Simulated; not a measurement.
# Cd6Lu2, r2SCAN: a self-consistent calculation at fixed positions

Program: an electronic-structure code (development build), plane waves with its own PAW datasets. The cell matches entry 1524111 of the Crystallography Open Database, at 0.982 times its volume per atom.

## Input

Lengths are in Å, energies in eV and positions fractional. Keys for the starting density, mixing and convergence are left out.

```yaml
crystal:
  lattice:
    - [3.548579, 5.226947, 0.0]
    - [3.548579, -5.226947, 0.0]
    - [0.0, 0.0, -4.742373]
  atoms:
    - { symbol: Cd, position: [0.3079, 0.1179, 0.75] }
    - { symbol: Cd, position: [0.6921, 0.8821, 0.25] }
    - { symbol: Cd, position: [0.1179, 0.3079, 0.25] }
    - { symbol: Cd, position: [0.8821, 0.6921, 0.75] }
    - { symbol: Lu, position: [0.3679, 0.6321, 0.75] }
    - { symbol: Lu, position: [0.6321, 0.3679, 0.25] }
    - { symbol: Cd, position: [0.8249, 0.1751, 0.75] }
    - { symbol: Cd, position: [0.1751, 0.8249, 0.25] }
kpoints:
  mp_grid: { grid: [3, 3, 4], shift: [0.0, 0.0, 0.5] }
magnetization:
  spin_polarized: false
scf:
  occupations: { method: fermi_dirac, width: 0.0268 }
  lower_state_search: "off"
hamiltonian:
  pseudopotentials: { kind: paw }
  xc: r2scan
basis:
  ecutwfc: 500
```

## Result

- Free energy: -79098.5126 eV per cell, -9887.3141 eV per atom (its zero depends on the PAW datasets)
- Energy extrapolated to zero smearing: -79098.5068 eV per cell
- Valence electrons: 170
- k-points at the start of the run: 8
- Spin: not polarised

Electrons near each atom are the smooth valence density's integral over a sphere (radii in Å: Cd 1.40, Lu 1.40). The spheres may overlap, only waves up to 11 Å⁻¹ are summed, and the values aren't ionic charges.

| Atom | Electrons |
|---|---|
| Cd 1 | 18.86 |
| Cd 2 | 18.86 |
| Cd 3 | 18.86 |
| Cd 4 | 18.86 |
| Lu 5 | 22.80 |
| Lu 6 | 22.80 |
| Cd 7 | 18.83 |
| Cd 8 | 18.83 |

Long-wave Fourier components of the smooth valence density, as its integral over the cell times exp(-iG·r), in electrons:

| h k l | d, Å | Re | Im |
|---|---|---|---|
| 0 1 0 | 5.872 | -0.23 | 0.00 |
| 1 0 0 | 5.872 | -0.23 | 0.00 |
| 1 -1 0 | 5.227 | 1.25 | 0.00 |
| 0 1 1 | 3.689 | -8.89 | 0.00 |
| 0 1 -1 | 3.689 | 8.89 | 0.00 |
| 1 0 1 | 3.689 | 8.89 | 0.00 |
| 1 0 -1 | 3.689 | -8.89 | 0.00 |
| 1 1 0 | 3.549 | 13.9 | 0.00 |
| 1 -1 1 | 3.512 | -5.81 | 0.00 |
| 1 -1 -1 | 3.512 | 5.81 | 0.00 |
| 1 -2 0 | 3.128 | -2.41 | 0.00 |
| 2 -1 0 | 3.128 | -2.41 | 0.00 |
| 0 2 0 | 2.936 | -36.2 | 0.00 |
| 2 0 0 | 2.936 | -36.2 | 0.00 |

This state isn't known to be the ground state.
